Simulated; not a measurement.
# ZnLa, r2SCAN: a self-consistent calculation at fixed positions

Program: an electronic-structure code (development build), plane waves with its own PAW datasets. The cell is a known structure type with other elements put in, at an estimated volume. It was generated, and needn't be a real material.

## Input

Lengths are in Å, energies in eV and positions fractional. Keys for the starting density, mixing and convergence are left out.

```yaml
crystal:
  lattice:
    - [3.581022, 0.0, 0.0]
    - [0.0, 3.581022, 0.0]
    - [0.0, 0.0, 3.581022]
  atoms:
    - { symbol: Zn, position: [0.0, 0.0, 0.0] }
    - { symbol: La, position: [0.5, 0.5, 0.5] }
kpoints:
  mp_grid: { grid: [5, 5, 5], shift: [0.5, 0.5, 0.5] }
magnetization:
  spin_polarized: false
scf:
  occupations: { method: fermi_dirac }
  lower_state_search: "off"
hamiltonian:
  pseudopotentials: { kind: paw }
  xc: r2scan
basis:
  ecutwfc: 500
```

## Result

- Free energy: -9590.8131 eV per cell, -4795.4065 eV per atom (its zero depends on the PAW datasets)
- Energy extrapolated to zero smearing: -9590.7745 eV per cell
- Valence electrons: 23
- k-points at the start of the run: 10
- Spin: not polarised

Electrons near each atom are the smooth valence density's integral over a sphere (radii in Å: Zn 1.40, La 1.40). The spheres may overlap, only waves up to 11 Å⁻¹ are summed, and the values aren't ionic charges.

| Atom | Electrons |
|---|---|
| Zn 1 | 11.34 |
| La 2 | 8.39 |

Long-wave Fourier components of the smooth valence density, as its integral over the cell times exp(-iG·r), in electrons:

| h k l | d, Å | Re | Im |
|---|---|---|---|
| 0 0 1 | 3.581 | 4.08 | 0.00 |
| 0 1 0 | 3.581 | 4.08 | 0.00 |
| 1 0 0 | 3.581 | 4.08 | 0.00 |
| 0 1 1 | 2.532 | 10.4 | 0.00 |
| 0 1 -1 | 2.532 | 10.4 | 0.00 |
| 1 0 1 | 2.532 | 10.4 | 0.00 |
| 1 0 -1 | 2.532 | 10.4 | 0.00 |
| 1 1 0 | 2.532 | 10.4 | 0.00 |
| 1 -1 0 | 2.532 | 10.4 | 0.00 |
| 1 1 1 | 2.067 | 4.84 | 0.00 |
| 1 1 -1 | 2.067 | 4.84 | 0.00 |
| 1 -1 1 | 2.067 | 4.84 | 0.00 |
| 1 -1 -1 | 2.067 | 4.84 | 0.00 |
| 0 0 2 | 1.790 | 6.61 | 0.00 |

This state isn't known to be the ground state.
